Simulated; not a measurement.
# Sn2Ir2, r2SCAN: a self-consistent calculation at fixed positions

Program: an electronic-structure code (development build), plane waves with its own PAW datasets. The cell is a known structure type with other elements put in, at an estimated volume. It was generated, and needn't be a real material.

## Input

Lengths are in Å, energies in eV and positions fractional. Keys for the starting density, mixing and convergence are left out.

```yaml
crystal:
  lattice:
    - [3.845281, 0.0, 0.0]
    - [-1.92264, 3.330111, 0.0]
    - [0.0, 0.0, 5.360088]
  atoms:
    - { symbol: Sn, position: [0.3333, 0.6667, 0.25] }
    - { symbol: Sn, position: [0.6666, 0.3333, 0.75] }
    - { symbol: Ir, position: [0.0, 0.0, 0.0] }
    - { symbol: Ir, position: [0.0, 0.0, 0.5] }
kpoints:
  mp_grid: { grid: [5, 5, 4], shift: [0.0, 0.0, 0.5] }
magnetization:
  spin_polarized: false
scf:
  occupations: { method: fermi_dirac }
  lower_state_search: "off"
hamiltonian:
  pseudopotentials: { kind: paw }
  xc: r2scan
basis:
  ecutwfc: 500
```

## Result

- Free energy: -35974.9820 eV per cell, -8993.7455 eV per atom (its zero depends on the PAW datasets)
- Energy extrapolated to zero smearing: -35974.9600 eV per cell
- Valence electrons: 62
- k-points at the start of the run: 18
- Spin: not polarised

Electrons near each atom are the smooth valence density's integral over a sphere (radii in Å: Sn 1.40, Ir 1.40). The spheres may overlap, only waves up to 11 Å⁻¹ are summed, and the values aren't ionic charges.

| Atom | Electrons |
|---|---|
| Sn 1 | 12.70 |
| Sn 2 | 12.70 |
| Ir 3 | 16.49 |
| Ir 4 | 16.49 |

Long-wave Fourier components of the smooth valence density, as its integral over the cell times exp(-iG·r), in electrons:

| h k l | d, Å | Re | Im |
|---|---|---|---|
| 1 0 0 | 3.330 | 13.2 | 0.00 |
| 1 -1 0 | 3.330 | 13.2 | 0.00 |
| 0 1 0 | 3.330 | 13.2 | 0.00 |
| 1 0 1 | 2.829 | -13.4 | 0.00 |
| 1 0 -1 | 2.829 | 13.4 | 0.00 |
| 1 -1 1 | 2.829 | 13.4 | 0.00 |
| 1 -1 -1 | 2.829 | -13.4 | 0.00 |
| 0 1 1 | 2.829 | 13.4 | 0.00 |
| 0 1 -1 | 2.829 | -13.4 | 0.00 |
| 0 0 2 | 2.680 | 3.05 | 0.00 |
| 1 0 2 | 2.088 | 17.9 | 0.00 |
| 1 0 -2 | 2.088 | 17.9 | 0.00 |
| 1 -1 2 | 2.088 | 17.9 | 0.00 |
| 1 -1 -2 | 2.088 | 17.9 | 0.00 |

This state isn't known to be the ground state.
